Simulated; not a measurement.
# SeCl6Rb2, PBE: a self-consistent calculation at fixed positions

Program: an electronic-structure code (development build), plane waves with its own PAW datasets. The cell is a crystal's, with a point defect. It was generated, and needn't be a real material.

## Input

Lengths are in Å, energies in eV and positions fractional. Keys for the starting density, mixing and convergence are left out.

```yaml
crystal:
  lattice:
    - [-0.113296, 5.129555, 5.100764]
    - [5.093857, -0.070271, 5.057739]
    - [5.045146, 5.037819, -0.02156]
  atoms:
    - { symbol: Se, position: [0.011821, 0.982822, 0.010932] }
    - { symbol: Cl, position: [0.25817, 0.256198, 0.230007] }
    - { symbol: Rb, position: [0.769243, 0.742581, 0.738921] }
    - { symbol: Rb, position: [0.74961, 0.24867, 0.26981] }
    - { symbol: Cl, position: [0.243305, 0.767951, 0.243632] }
    - { symbol: Cl, position: [0.250893, 0.762451, 0.744172] }
    - { symbol: Cl, position: [0.742242, 0.237478, 0.752372] }
    - { symbol: Cl, position: [0.2367, 0.238563, 0.7703] }
    - { symbol: Cl, position: [0.747537, 0.759732, 0.251933] }
kpoints:
  mp_grid: { grid: [3, 3, 3], shift: [0.5, 0.0, 0.0] }
magnetization:
  spin_polarized: false
scf:
  occupations: { method: fermi_dirac }
  lower_state_search: "off"
hamiltonian:
  pseudopotentials: { kind: paw }
  xc: pbe
basis:
  ecutwfc: 420
```

## Result

- Free energy: -18486.8234 eV per cell, -2054.0915 eV per atom (its zero depends on the PAW datasets)
- Energy extrapolated to zero smearing: -18486.7226 eV per cell
- Valence electrons: 76
- k-points at the start of the run: 14
- Spin: not polarised

Electrons near each atom are the smooth valence density's integral over a sphere (radii in Å: Se 1.40, Cl 1.28, Rb 1.40). The spheres may overlap, only waves up to 11 Å⁻¹ are summed, and the values aren't ionic charges.

| Atom | Electrons |
|---|---|
| Se 1 | 14.73 |
| Cl 2 | 6.05 |
| Rb 3 | 7.43 |
| Rb 4 | 7.50 |
| Cl 5 | 6.13 |
| Cl 6 | 6.06 |
| Cl 7 | 6.10 |
| Cl 8 | 6.12 |
| Cl 9 | 6.13 |

Long-wave Fourier components of the smooth valence density, as the integral over the cell of the density times exp(-iG·r), in electrons:

| h k l | d, Å | Re | Im |
|---|---|---|---|
| 1 0 0 | 5.997 | 14.9 | 0.93 |
| 0 1 0 | 5.930 | 15.9 | 1.18 |
| 0 0 1 | 5.856 | 14.1 | -1.02 |
| 1 1 1 | 5.823 | 12.9 | -2.20 |
| 0 1 1 | 5.124 | 11.6 | -0.53 |
| 1 0 1 | 5.117 | 13.0 | -3.53 |
| 1 1 0 | 5.090 | 13.2 | 0.78 |
| 1 -1 0 | 3.679 | 11.6 | -3.47 |
| 1 0 -1 | 3.634 | 11.8 | -3.00 |
| 2 1 1 | 3.616 | 13.1 | -3.89 |
| 0 1 -1 | 3.602 | 13.2 | 1.05 |
| 1 2 1 | 3.589 | 11.7 | 2.37 |
| 1 1 2 | 3.565 | 11.7 | -0.23 |
| 1 -1 -1 | 3.127 | 11.4 | -2.19 |

This state isn't known to be the ground state.
